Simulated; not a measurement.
# Li2Yb2O4, PBE: a self-consistent calculation at fixed positions

Program: an electronic-structure code (development build), plane waves with its own PAW datasets. The cell is a known structure type with other elements put in, at an estimated volume. It was generated, and needn't be a real material.

## Input

Lengths are in Å, energies in eV and positions fractional. Keys for the starting density, mixing and convergence are left out.

```yaml
crystal:
  lattice:
    - [0.0, 4.35651934, 0.0]
    - [4.35651934, 0.0, 0.0]
    - [2.17825918, 2.17825918, -5.02675286]
  atoms:
    - { symbol: Li, position: [0.5, 0.5, 0.0] }
    - { symbol: Li, position: [0.25, 0.75, 0.5] }
    - { symbol: Yb, position: [0.0, 0.0, 0.0], spin: 1.0 }
    - { symbol: Yb, position: [0.75, 0.25, 0.5], spin: 1.0 }
    - { symbol: O, position: [0.2234, 0.2234, 0.5532] }
    - { symbol: O, position: [0.9734, 0.4734, 0.0532] }
    - { symbol: O, position: [0.5266, 0.0266, 0.9468] }
    - { symbol: O, position: [0.7766, 0.7766, 0.4468] }
kpoints:
  mp_grid: { grid: [5, 5, 4], shift: [0.0, 0.0, 0.5] }
magnetization:
  spin_polarized: true
scf:
  occupations: { method: fermi_dirac }
hamiltonian:
  pseudopotentials: { kind: paw }
  xc: pbe
basis:
  ecutwfc: 420
```

## Result

- Free energy: -30279.7490 eV per cell, -3784.9686 eV per atom (its zero depends on the PAW datasets)
- Energy extrapolated to zero smearing: -30279.6008 eV per cell
- Valence electrons: 78
- k-points at the start of the run: 30
- Spin: collinear
- Total spin moment of the cell: about 1.9 μB

Electrons near each atom are the smooth valence density's integral over a sphere (radii in Å: Li 1.40, Yb 1.40, O 0.95). The spheres may overlap, only waves up to 11 Å⁻¹ are summed, and the values aren't ionic charges. The spin moments are the program's own, from other spheres that don't overlap.

| Atom | Electrons | Spin moment, μB |
|---|---|---|
| Li 1 | 2.89 | 0.00 |
| Li 2 | 2.89 | 0.00 |
| Yb 3 | 22.37 | 0.80 |
| Yb 4 | 22.37 | 0.80 |
| O 5 | 5.72 | 0.08 |
| O 6 | 5.72 | 0.08 |
| O 7 | 5.72 | 0.08 |
| O 8 | 5.72 | 0.08 |

Long-wave Fourier components of the smooth valence density, as its integral over the cell times exp(-iG·r), in electrons:

| h k l | d, Å | Re | Im |
|---|---|---|---|
| 0 1 1 | 3.997 | 18.5 | 18.5 |
| 1 0 1 | 3.997 | 18.5 | -18.5 |
| 0 1 0 | 3.997 | 18.5 | -18.5 |
| 1 0 0 | 3.997 | 18.5 | 18.5 |
| 0 1 2 | 2.656 | 9.35 | -9.35 |
| 1 0 2 | 2.656 | 9.35 | 9.35 |
| 0 1 -1 | 2.656 | 9.35 | 9.35 |
| 1 0 -1 | 2.656 | 9.35 | -9.35 |
| 1 1 2 | 2.627 | 17.9 | 0.00 |
| 1 -1 1 | 2.627 | 17.9 | 0.00 |
| 1 -1 -1 | 2.627 | 17.9 | 0.00 |
| 1 1 0 | 2.627 | 17.9 | 0.00 |
| 0 0 2 | 2.513 | 45.0 | 0.00 |
| 0 2 1 | 2.178 | 42.5 | 0.00 |

This state isn't known to be the ground state.
